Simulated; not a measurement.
# La2Co2O3Se2, a composed functional +U: a self-consistent calculation at fixed positions

Program: an electronic-structure code (development build), plane waves with its own PAW datasets. The cell matches entry 4103719 of the Crystallography Open Database, at 1.029 times its volume per atom.

## Input

Lengths are in Å, energies in eV and positions fractional. Keys for the starting density, mixing and convergence are left out.

```yaml
crystal:
  lattice:
    - [0.0, 4.090999, 0.0]
    - [4.090999, 0.0, 0.0]
    - [2.045499, 2.045499, -9.260815]
  atoms:
    - { symbol: La, position: [0.68311, 0.68311, 0.63378] }
    - { symbol: La, position: [0.31689, 0.31689, 0.36622] }
    - { symbol: Co, position: [0.0, 0.5, 0.0] }
    - { symbol: Co, position: [0.5, 0.0, 0.0] }
    - { symbol: O, position: [0.25, 0.75, 0.5] }
    - { symbol: O, position: [0.75, 0.25, 0.5] }
    - { symbol: O, position: [0.5, 0.5, 0.0] }
    - { symbol: Se, position: [0.09517, 0.09517, 0.80966] }
    - { symbol: Se, position: [0.90483, 0.90483, 0.19034] }
kpoints:
  mp_grid: { grid: [5, 5, 2], shift: [0.5, 0.5, 0.5] }
magnetization:
  spin_polarized: false
scf:
  occupations: { method: fermi_dirac }
  lower_state_search: "off"
hamiltonian:
  pseudopotentials: { kind: paw }
  xc: { exchange: r2scan, correlation: pbe }
  hubbard:
    projectors: all-electron-ortho-atomic
    sites: [{ species: Co, l: d, u_eff: 6.94 }]
basis:
  ecutwfc: 500
```

## Result

- Free energy: -35455.5293 eV per cell, -3939.5033 eV per atom (its zero depends on the PAW datasets)
- Energy extrapolated to zero smearing: -35455.4853 eV per cell
- Valence electrons: 106
- k-points at the start of the run: 15
- Spin: not polarised

Electrons near each atom are the smooth valence density's integral over a sphere (radii in Å: La 1.40, Co 1.39, O 0.95, Se 1.40). The spheres may overlap, only waves up to 11 Å⁻¹ are summed, and the values aren't ionic charges.

| Atom | Electrons |
|---|---|
| La 1 | 8.19 |
| La 2 | 8.19 |
| Co 3 | 16.35 |
| Co 4 | 16.35 |
| O 5 | 5.76 |
| O 6 | 5.76 |
| O 7 | 5.74 |
| Se 8 | 15.11 |
| Se 9 | 15.11 |

Eigenvalues of the Hubbard occupation matrices (for one spin):

- Co 3 3d: 0.12 0.70 0.99 1.00 1.00
- Co 4 3d: 0.12 0.70 0.99 1.00 1.00

Long-wave Fourier components of the smooth valence density, as its integral over the cell times exp(-iG·r), in electrons:

| h k l | d, Å | Re | Im |
|---|---|---|---|
| 0 0 1 | 9.261 | 25.1 | 0.00 |
| 0 0 2 | 4.630 | 24.6 | 0.00 |
| 0 1 0 | 3.995 | 11.0 | 0.00 |
| 0 1 1 | 3.995 | 11.0 | 0.00 |
| 1 0 0 | 3.995 | 11.0 | 0.00 |
| 1 0 1 | 3.995 | 11.0 | 0.00 |
| 0 1 -1 | 3.410 | -0.84 | 0.00 |
| 1 0 -1 | 3.410 | -0.84 | 0.00 |
| 0 1 2 | 3.410 | -0.84 | 0.00 |
| 1 0 2 | 3.410 | -0.84 | 0.00 |
| 0 0 3 | 3.087 | 7.31 | 0.00 |
| 1 -1 0 | 2.893 | -0.41 | 0.00 |
| 1 1 1 | 2.893 | -0.41 | 0.00 |
| 1 -1 1 | 2.761 | -8.16 | 0.00 |

This state isn't known to be the ground state.
